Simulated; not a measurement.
# PbCu6O8, r2SCAN: a self-consistent calculation at fixed positions

Program: an electronic-structure code (development build), plane waves with its own PAW datasets. The cell matches entry 9007697 of the Crystallography Open Database, at 0.991 times its volume per atom.

## Input

Lengths are in Å, energies in eV and positions fractional. Keys for the starting density, mixing and convergence are left out.

```yaml
crystal:
  lattice:
    - [0.0, 4.64336705, 4.64336705]
    - [4.64336705, 0.0, 4.64336705]
    - [4.64336705, 4.64336705, 0.0]
  atoms:
    - { symbol: Pb, position: [0.0, 0.0, 0.0] }
    - { symbol: Cu, position: [0.0, 0.0, 0.5] }
    - { symbol: Cu, position: [0.5, 0.5, 0.0] }
    - { symbol: Cu, position: [0.5, 0.0, 0.0] }
    - { symbol: Cu, position: [0.0, 0.5, 0.5] }
    - { symbol: Cu, position: [0.5, 0.0, 0.5] }
    - { symbol: Cu, position: [0.0, 0.5, 0.0] }
    - { symbol: O, position: [0.145, 0.145, 0.145] }
    - { symbol: O, position: [0.435, 0.855, 0.855] }
    - { symbol: O, position: [0.145, 0.145, 0.565] }
    - { symbol: O, position: [0.855, 0.435, 0.855] }
    - { symbol: O, position: [0.565, 0.145, 0.145] }
    - { symbol: O, position: [0.855, 0.855, 0.855] }
    - { symbol: O, position: [0.145, 0.565, 0.145] }
    - { symbol: O, position: [0.855, 0.855, 0.435] }
kpoints:
  mp_grid: { grid: [4, 4, 4], shift: [0.0, 0.0, 0.0] }
magnetization:
  spin_polarized: false
scf:
  occupations: { method: methfessel_paxton, width: 0.0763 }
  lower_state_search: "off"
hamiltonian:
  pseudopotentials: { kind: paw }
  xc: r2scan
basis:
  ecutwfc: 500
```

## Result

- Free energy: -56247.5590 eV per cell, -3749.8373 eV per atom (its zero depends on the PAW datasets)
- Energy extrapolated to zero smearing: -56247.5589 eV per cell
- Valence electrons: 176
- k-points at the start of the run: 8
- Spin: not polarised

Electrons near each atom are the smooth valence density's integral over a sphere (radii in Å: Pb 1.40, Cu 1.40, O 0.95). The spheres may overlap, only waves up to 11 Å⁻¹ are summed, and the values aren't ionic charges.

| Atom | Electrons |
|---|---|
| Pb 1 | 11.84 |
| Cu 2 | 19.09 |
| Cu 3 | 19.09 |
| Cu 4 | 19.09 |
| Cu 5 | 19.09 |
| Cu 6 | 19.09 |
| Cu 7 | 19.09 |
| O 8 | 5.67 |
| O 9 | 5.67 |
| O 10 | 5.67 |
| O 11 | 5.67 |
| O 12 | 5.67 |
| O 13 | 5.67 |
| O 14 | 5.67 |
| O 15 | 5.67 |

Long-wave Fourier components of the smooth valence density, as its integral over the cell times exp(-iG·r), in electrons:

| h k l | d, Å | Re | Im |
|---|---|---|---|
| 0 0 1 | 5.362 | 21.3 | 0.00 |
| 0 1 0 | 5.362 | 21.3 | 0.00 |
| 1 0 0 | 5.362 | 21.3 | 0.00 |
| 1 1 1 | 5.362 | 21.3 | 0.00 |
| 0 1 1 | 4.643 | -33.9 | 0.00 |
| 1 0 1 | 4.643 | -33.9 | 0.00 |
| 1 1 0 | 4.643 | -33.9 | 0.00 |
| 0 1 -1 | 3.283 | -19.5 | 0.00 |
| 1 0 -1 | 3.283 | -19.5 | 0.00 |
| 1 1 2 | 3.283 | -19.5 | 0.00 |
| 1 -1 0 | 3.283 | -19.5 | 0.00 |
| 1 2 1 | 3.283 | -19.5 | 0.00 |
| 2 1 1 | 3.283 | -19.5 | 0.00 |
| 0 1 2 | 2.800 | -4.81 | 0.00 |

This state isn't known to be the ground state.
